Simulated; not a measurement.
# Sm3Os3Hg3, PBE: a self-consistent calculation at fixed positions

Program: an electronic-structure code (development build), plane waves with its own PAW datasets. The cell is a known structure type with other elements put in, then strained and with its atoms displaced. It was generated, and needn't be a real material.

## Input

Lengths are in Å, energies in eV and positions fractional. Keys for the starting density, mixing and convergence are left out.

```yaml
crystal:
  lattice:
    - [7.711927, 0.008097, 0.002779]
    - [-3.848951, 6.646444, 0.000577]
    - [0.001371, 0.00112, 3.783]
  atoms:
    - { symbol: Sm, position: [0.574838, 0.998848, 0.467905] }
    - { symbol: Sm, position: [0.424703, 0.422409, 0.500791] }
    - { symbol: Sm, position: [0.006154, 0.596427, 0.507637] }
    - { symbol: Os, position: [0.015137, 0.016871, 0.519543] }
    - { symbol: Hg, position: [0.232357, 0.003086, 0.989139] }
    - { symbol: Hg, position: [0.752493, 0.765649, 0.991381] }
    - { symbol: Hg, position: [0.006135, 0.23633, 0.016173] }
    - { symbol: Os, position: [0.333907, 0.665523, 0.988352] }
    - { symbol: Os, position: [0.665886, 0.334616, 0.999211] }
kpoints:
  mp_grid: { grid: [3, 3, 5], shift: [0.5, 0.0, 0.0] }
magnetization:
  spin_polarized: false
scf:
  occupations: { method: fermi_dirac }
  lower_state_search: "off"
hamiltonian:
  pseudopotentials: { kind: paw }
  xc: pbe
basis:
  ecutwfc: 420
```

## Result

- Free energy: -100312.2747 eV per cell, -11145.8083 eV per atom (its zero depends on the PAW datasets)
- Energy extrapolated to zero smearing: -100311.1766 eV per cell
- Valence electrons: 156
- k-points at the start of the run: 23
- Spin: not polarised

Electrons near each atom are the smooth valence density's integral over a sphere (radii in Å: Sm 1.40, Os 1.40, Hg 1.40). The spheres may overlap, only waves up to 11 Å⁻¹ are summed, and the values aren't ionic charges.

| Atom | Electrons |
|---|---|
| Sm 1 | 13.77 |
| Sm 2 | 13.79 |
| Sm 3 | 13.75 |
| Os 4 | 15.04 |
| Hg 5 | 18.88 |
| Hg 6 | 18.76 |
| Hg 7 | 18.85 |
| Os 8 | 14.72 |
| Os 9 | 14.69 |

Long-wave Fourier components of the smooth valence density, as its integral over the cell times exp(-iG·r), in electrons:

| h k l | d, Å | Re | Im |
|---|---|---|---|
| 1 0 0 | 6.678 | 9.25 | -2.52 |
| 1 -1 0 | 6.665 | 12.7 | 0.36 |
| 0 1 0 | 6.651 | 11.3 | -0.37 |
| 2 -1 0 | 3.856 | 8.25 | 6.25 |
| 1 1 0 | 3.847 | 8.97 | -10.2 |
| 1 -2 0 | 3.840 | 9.44 | -4.90 |
| 0 0 1 | 3.783 | 23.7 | 0.99 |
| 2 0 0 | 3.339 | 7.44 | -6.24 |
| 2 -2 0 | 3.333 | 5.78 | 2.83 |
| 0 2 0 | 3.325 | 5.12 | -3.18 |
| 1 0 1 | 3.293 | 4.04 | 2.72 |
| 1 -1 1 | 3.291 | 6.47 | 4.77 |
| 1 0 -1 | 3.290 | 0.57 | -0.65 |
| 1 -1 -1 | 3.290 | 1.07 | -0.98 |

This state isn't known to be the ground state.
